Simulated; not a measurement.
# Ce3Tl, PBE +U: a self-consistent calculation at fixed positions

Program: an electronic-structure code (development build), plane waves with its own PAW datasets. The cell matches entry 1524611 of the Crystallography Open Database, at 0.973 times its volume per atom.

## Input

Lengths are in Å, energies in eV and positions fractional. Keys for the starting density, mixing and convergence are left out.

```yaml
crystal:
  lattice:
    - [4.96548857, 0.0, 0.0]
    - [0.0, 4.96548857, 0.0]
    - [0.0, 0.0, 4.96548857]
  atoms:
    - { symbol: Ce, position: [0.0, 0.5, 0.5] }
    - { symbol: Ce, position: [0.5, 0.0, 0.5] }
    - { symbol: Ce, position: [0.5, 0.5, 0.0] }
    - { symbol: Tl, position: [0.0, 0.0, 0.0] }
kpoints:
  mp_grid: { grid: [4, 4, 4], shift: [0.5, 0.5, 0.5] }
magnetization:
  spin_polarized: true
scf:
  occupations: { method: fermi_dirac, width: 0.0459 }
hamiltonian:
  pseudopotentials: { kind: paw }
  xc: pbe
  hubbard:
    projectors: all-electron-ortho-atomic
    sites: [{ species: Ce, l: f, u: 3.33, j: 0.44 }]
basis:
  ecutwfc: 420
```

## Result

- Free energy: -31169.9312 eV per cell, -7792.4828 eV per atom (its zero depends on the PAW datasets)
- Energy extrapolated to zero smearing: -31169.9111 eV per cell
- Valence electrons: 49
- k-points at the start of the run: 4
- Spin: collinear
- Total spin moment of the cell: about 3.9 μB

Electrons near each atom are the smooth valence density's integral over a sphere (radii in Å: Ce 1.40, Tl 1.40). The spheres may overlap, only waves up to 11 Å⁻¹ are summed, and the values aren't ionic charges. The spin moments are the program's own, from other spheres that don't overlap.

| Atom | Electrons | Spin moment, μB |
|---|---|---|
| Ce 1 | 9.42 | 1.16 |
| Ce 2 | 9.42 | 1.16 |
| Ce 3 | 9.42 | 1.16 |
| Tl 4 | 11.40 | 0.00 |

Long-wave Fourier components of the smooth valence density, as its integral over the cell times exp(-iG·r), in electrons:

| h k l | d, Å | Re | Im |
|---|---|---|---|
| 0 0 1 | 4.965 | 1.97 | 0.00 |
| 0 1 0 | 4.965 | 1.97 | 0.00 |
| 1 0 0 | 4.965 | 1.97 | 0.00 |
| 0 1 1 | 3.511 | 2.36 | 0.00 |
| 0 1 -1 | 3.511 | 2.36 | 0.00 |
| 1 0 1 | 3.511 | 2.36 | 0.00 |
| 1 0 -1 | 3.511 | 2.36 | 0.00 |
| 1 1 0 | 3.511 | 2.36 | 0.00 |
| 1 -1 0 | 3.511 | 2.36 | 0.00 |
| 1 1 1 | 2.867 | 19.1 | 0.00 |
| 1 1 -1 | 2.867 | 19.1 | 0.00 |
| 1 -1 1 | 2.867 | 19.1 | 0.00 |
| 1 -1 -1 | 2.867 | 19.1 | 0.00 |
| 0 0 2 | 2.483 | 14.7 | 0.00 |

This state isn't known to be the ground state. An open f shell has many self-consistent states, and a run often ends in a higher one.
